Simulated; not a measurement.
# La3Mg3Au3, PBEsol: a self-consistent calculation at fixed positions

Program: an electronic-structure code (development build), plane waves with its own PAW datasets. The cell is a slab in vacuum. It was generated, and needn't be a real material.

## Input

Lengths are in Å, energies in eV and positions fractional. Keys for the starting density, mixing and convergence are left out.

```yaml
crystal:
  lattice:
    - [7.967703, 0.0, 0.0]
    - [-4.142582, 6.725753, 0.0]
    - [0.0, 0.0, 19.55993849]
  atoms:
    - { symbol: La, position: [0.574377, 0.997527, 0.56274717] }
    - { symbol: La, position: [0.416265, 0.392663, 0.55848147] }
    - { symbol: La, position: [0.009786, 0.611496, 0.55652036] }
    - { symbol: Mg, position: [0.230306, 0.977013, 0.44942924] }
    - { symbol: Mg, position: [0.763279, 0.754322, 0.44401597] }
    - { symbol: Mg, position: [0.014502, 0.222851, 0.44090644] }
    - { symbol: Au, position: [0.324394, 0.646713, 0.43626109] }
    - { symbol: Au, position: [0.665216, 0.328046, 0.43456169] }
    - { symbol: Au, position: [0.998811, 0.021647, 0.56543831] }
kpoints:
  mp_grid: { grid: [3, 3, 1], shift: [0.5, 0.5, 0.0] }
magnetization:
  spin_polarized: false
scf:
  occupations: { method: fermi_dirac, width: 0.1253 }
  lower_state_search: "off"
hamiltonian:
  pseudopotentials: { kind: paw }
  xc: pbesol
efield:
  axis: 3
  dipole_correction: true
basis:
  ecutwfc: 420
```

## Result

- Free energy: -63238.4520 eV per cell, -7026.4947 eV per atom (its zero depends on the PAW datasets)
- Energy extrapolated to zero smearing: -63238.1296 eV per cell
- Valence electrons: 120
- k-points at the start of the run: 5
- Spin: not polarised

Electrons near each atom are the smooth valence density's integral over a sphere (radii in Å: La 1.40, Mg 1.40, Au 1.40). The spheres may overlap, only waves up to 11 Å⁻¹ are summed, and the values aren't ionic charges.

| Atom | Electrons |
|---|---|
| La 1 | 8.10 |
| La 2 | 8.12 |
| La 3 | 8.12 |
| Mg 4 | 8.82 |
| Mg 5 | 8.77 |
| Mg 6 | 8.77 |
| Au 7 | 17.70 |
| Au 8 | 17.69 |
| Au 9 | 17.77 |

Long-wave Fourier components of the smooth valence density, as its integral over the cell times exp(-iG·r), in electrons:

| h k l | d, Å | Re | Im |
|---|---|---|---|
| 0 0 1 | 19.560 | -109 | -5.80 |
| 0 0 2 | 9.780 | 80.9 | 11.4 |
| 1 -1 0 | 6.926 | 5.69 | -0.06 |
| 1 0 0 | 6.784 | 5.10 | -2.22 |
| 0 1 0 | 6.726 | 4.62 | -2.06 |
| 1 -1 1 | 6.529 | -5.35 | 7.51 |
| 1 -1 -1 | 6.529 | -5.40 | -7.02 |
| 0 0 3 | 6.520 | -42.7 | -16.2 |
| 1 0 1 | 6.410 | -4.74 | 9.22 |
| 1 0 -1 | 6.410 | -4.97 | -4.76 |
| 0 1 1 | 6.360 | -3.88 | 11.0 |
| 0 1 -1 | 6.360 | -4.82 | -7.64 |
| 1 -1 2 | 5.652 | 4.43 | -13.5 |
| 1 -1 -2 | 5.652 | 4.48 | 12.0 |

This state isn't known to be the ground state.
